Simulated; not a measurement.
# SbFe2Na3O5, a composed functional: a self-consistent calculation at fixed positions

Program: an electronic-structure code (development build), plane waves with its own PAW datasets. The cell is a crystal's, with a point defect. It was generated, and needn't be a real material.

## Input

Lengths are in Å, energies in eV and positions fractional. Keys for the starting density, mixing and convergence are left out.

```yaml
crystal:
  lattice:
    - [2.643736, 4.660727, -0.013248]
    - [2.745341, -4.71944, -0.040168]
    - [1.855723, -0.03532, -5.519483]
  atoms:
    - { symbol: Sb, position: [0.020103, 0.992845, 0.99366] }
    - { symbol: Fe, position: [0.666624, 0.350433, 0.015256] }
    - { symbol: Fe, position: [0.332604, 0.675177, 0.01094] }
    - { symbol: Na, position: [0.520494, 0.494188, 0.489299] }
    - { symbol: Na, position: [0.830824, 0.156216, 0.513028] }
    - { symbol: Na, position: [0.171778, 0.857523, 0.488859] }
    - { symbol: O, position: [0.624115, 0.908744, 0.229714] }
    - { symbol: O, position: [0.357395, 0.04893, 0.791361] }
    - { symbol: O, position: [0.946914, 0.621517, 0.210532] }
    - { symbol: O, position: [0.73844, 0.724364, 0.83103] }
    - { symbol: O, position: [0.233551, 0.241196, 0.215196] }
kpoints:
  mp_grid: { grid: [4, 4, 3], shift: [0.5, 0.0, 0.0] }
magnetization:
  spin_polarized: false
scf:
  occupations: { method: methfessel_paxton, width: 0.0325 }
  lower_state_search: "off"
hamiltonian:
  pseudopotentials: { kind: paw }
  xc: { exchange: r2scan, correlation: pbe }
total_charge: -2
basis:
  ecutwfc: 500
```

## Result

- Free energy: -22756.2042 eV per cell, -2068.7458 eV per atom (its zero depends on the PAW datasets)
- Energy extrapolated to zero smearing: -22756.2042 eV per cell
- Valence electrons: 106
- k-points at the start of the run: 24
- Spin: not polarised

Electrons near each atom are the smooth valence density's integral over a sphere (radii in Å: Sb 1.40, Fe 1.40, Na 1.40, O 0.95). The spheres may overlap, only waves up to 11 Å⁻¹ are summed, and the values aren't ionic charges.

| Atom | Electrons |
|---|---|
| Sb 1 | 14.04 |
| Fe 2 | 15.75 |
| Fe 3 | 15.73 |
| Na 4 | 8.55 |
| Na 5 | 8.47 |
| Na 6 | 8.58 |
| O 7 | 5.75 |
| O 8 | 5.88 |
| O 9 | 5.83 |
| O 10 | 5.84 |
| O 11 | 5.79 |

Long-wave Fourier components of the smooth valence density, as its integral over the cell times exp(-iG·r), in electrons:

| h k l | d, Å | Re | Im |
|---|---|---|---|
| 0 0 1 | 5.501 | 24.5 | -8.29 |
| 1 -1 0 | 4.689 | 4.49 | -9.09 |
| 0 1 0 | 4.510 | 3.65 | 5.79 |
| 1 0 0 | 4.439 | -4.34 | 0.73 |
| 0 1 1 | 4.131 | -4.81 | 9.41 |
| 1 0 1 | 4.063 | -3.06 | -3.85 |
| 1 -1 -1 | 3.578 | -4.96 | -4.68 |
| 1 -1 1 | 3.559 | 3.40 | -1.19 |
| 0 1 -1 | 3.074 | -3.12 | -0.69 |
| 1 0 -1 | 3.057 | -1.67 | 1.56 |
| 0 0 2 | 2.750 | 30.5 | -1.03 |
| 0 1 2 | 2.731 | -10.6 | 2.25 |
| 1 0 2 | 2.707 | -1.60 | -1.16 |
| 1 -2 0 | 2.687 | 9.51 | 6.16 |

This state isn't known to be the ground state.
